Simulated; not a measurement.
# CuO2Ca2Br2, a composed functional: a self-consistent calculation at fixed positions

Program: an electronic-structure code (development build), plane waves with its own PAW datasets. The cell is strained, with displaced atoms. It was generated, and needn't be a real material.

## Input

Lengths are in Å, energies in eV and positions fractional. Keys for the starting density, mixing and convergence are left out.

```yaml
crystal:
  lattice:
    - [0.081298, 3.833996, -0.068807]
    - [3.958911, 0.081298, 0.00872]
    - [2.000681, 2.110921, -8.443141]
  atoms:
    - { symbol: Cu, position: [0.00924, 0.989775, 0.004348] }
    - { symbol: O, position: [0.498998, 0.993737, 0.997552] }
    - { symbol: O, position: [0.984375, 0.503805, 0.002357] }
    - { symbol: Ca, position: [0.410004, 0.418364, 0.180828] }
    - { symbol: Ca, position: [0.597793, 0.594598, 0.820556] }
    - { symbol: Br, position: [0.170084, 0.172406, 0.656617] }
    - { symbol: Br, position: [0.826087, 0.825455, 0.340467] }
kpoints:
  mp_grid: { grid: [5, 5, 2], shift: [0.0, 0.5, 0.5] }
magnetization:
  spin_polarized: false
scf:
  occupations: { method: fermi_dirac }
  lower_state_search: "off"
hamiltonian:
  pseudopotentials: { kind: paw }
  xc: { exchange: r2scan, correlation: pbesol }
basis:
  ecutwfc: 500
```

## Result

- Free energy: -17034.2719 eV per cell, -2433.4674 eV per atom (its zero depends on the PAW datasets)
- Energy extrapolated to zero smearing: -17034.2566 eV per cell
- Valence electrons: 65
- k-points at the start of the run: 25
- Spin: not polarised

Electrons near each atom are the smooth valence density's integral over a sphere (radii in Å: Cu 1.40, O 0.95, Ca 1.40, Br 1.40). The spheres may overlap, only waves up to 11 Å⁻¹ are summed, and the values aren't ionic charges.

| Atom | Electrons |
|---|---|
| Cu 1 | 19.21 |
| O 2 | 5.76 |
| O 3 | 5.74 |
| Ca 4 | 8.47 |
| Ca 5 | 8.45 |
| Br 6 | 6.18 |
| Br 7 | 6.19 |

Long-wave Fourier components of the smooth valence density, as its integral over the cell times exp(-iG·r), in electrons:

| h k l | d, Å | Re | Im |
|---|---|---|---|
| 0 0 1 | 8.409 | 30.7 | -0.58 |
| 0 0 2 | 4.204 | 14.3 | -0.88 |
| 0 1 0 | 3.856 | 8.36 | 1.84 |
| 0 1 1 | 3.846 | 8.80 | 1.65 |
| 1 0 1 | 3.764 | 8.33 | -0.62 |
| 1 0 0 | 3.705 | 8.58 | -0.13 |
| 0 1 -1 | 3.241 | 9.51 | 1.49 |
| 0 1 2 | 3.224 | 9.86 | 0.49 |
| 1 0 2 | 3.217 | 9.36 | -1.78 |
| 1 0 -1 | 3.110 | 10.1 | 0.07 |
| 1 1 1 | 2.811 | 21.0 | -1.43 |
| 0 0 3 | 2.803 | 17.2 | -0.86 |
| 1 -1 0 | 2.696 | 20.0 | -1.88 |
| 1 1 2 | 2.684 | 7.41 | -1.61 |

This state isn't known to be the ground state.
